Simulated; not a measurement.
# Os6W2, PBEsol: a self-consistent calculation at fixed positions

Program: an electronic-structure code (development build), plane waves with its own PAW datasets. The cell is a known structure type with other elements put in, then strained and with its atoms displaced. It was generated, and needn't be a real material.

## Input

Lengths are in Å, energies in eV and positions fractional. Keys for the starting density, mixing and convergence are left out.

```yaml
crystal:
  lattice:
    - [2.87043, 4.784781, 0.033966]
    - [-2.810234, 4.750027, -0.039713]
    - [0.059288, -0.00267, 4.413909]
  atoms:
    - { symbol: Os, position: [0.84006, 0.830277, 0.254009] }
    - { symbol: Os, position: [0.198545, 0.658547, 0.712666] }
    - { symbol: Os, position: [0.366778, 0.806448, 0.252759] }
    - { symbol: Os, position: [0.155236, 0.180081, 0.790732] }
    - { symbol: Os, position: [0.865167, 0.314356, 0.216573] }
    - { symbol: Os, position: [0.67719, 0.153649, 0.753874] }
    - { symbol: W, position: [0.321901, 0.332089, 0.268045] }
    - { symbol: W, position: [0.656527, 0.689676, 0.74371] }
kpoints:
  mp_grid: { grid: [4, 4, 4], shift: [0.5, 0.0, 0.5] }
magnetization:
  spin_polarized: false
scf:
  occupations: { method: fermi_dirac }
  lower_state_search: "off"
hamiltonian:
  pseudopotentials: { kind: paw }
  xc: pbesol
basis:
  ecutwfc: 420
```

## Result

- Free energy: -88018.1140 eV per cell, -11002.2643 eV per atom (its zero depends on the PAW datasets)
- Energy extrapolated to zero smearing: -88018.0025 eV per cell
- Valence electrons: 124
- k-points at the start of the run: 32
- Spin: not polarised

Electrons near each atom are the smooth valence density's integral over a sphere (radii in Å: Os 1.40, W 1.40). The spheres may overlap, only waves up to 11 Å⁻¹ are summed, and the values aren't ionic charges.

| Atom | Electrons |
|---|---|
| Os 1 | 15.08 |
| Os 2 | 15.15 |
| Os 3 | 15.16 |
| Os 4 | 15.23 |
| Os 5 | 15.21 |
| Os 6 | 15.06 |
| W 7 | 12.75 |
| W 8 | 12.74 |

Long-wave Fourier components of the smooth valence density, as its integral over the cell times exp(-iG·r), in electrons:

| h k l | d, Å | Re | Im |
|---|---|---|---|
| 1 0 0 | 4.906 | 1.60 | -1.08 |
| 0 1 0 | 4.852 | 2.01 | 0.73 |
| 1 1 0 | 4.767 | 0.64 | -1.44 |
| 0 0 1 | 4.413 | 1.00 | -0.41 |
| 1 0 1 | 3.317 | 5.00 | 0.34 |
| 0 1 -1 | 3.303 | -1.25 | -7.33 |
| 1 0 -1 | 3.245 | -0.02 | 4.35 |
| 1 1 -1 | 3.241 | 2.54 | -8.04 |
| 1 1 1 | 3.236 | -4.48 | -4.24 |
| 0 1 1 | 3.228 | 5.28 | -5.11 |
| 1 -1 0 | 2.839 | -2.25 | 12.0 |
| 2 1 0 | 2.788 | -3.97 | -1.76 |
| 1 2 0 | 2.759 | -3.53 | 2.30 |
| 2 0 0 | 2.453 | -22.7 | 3.24 |

This state isn't known to be the ground state.
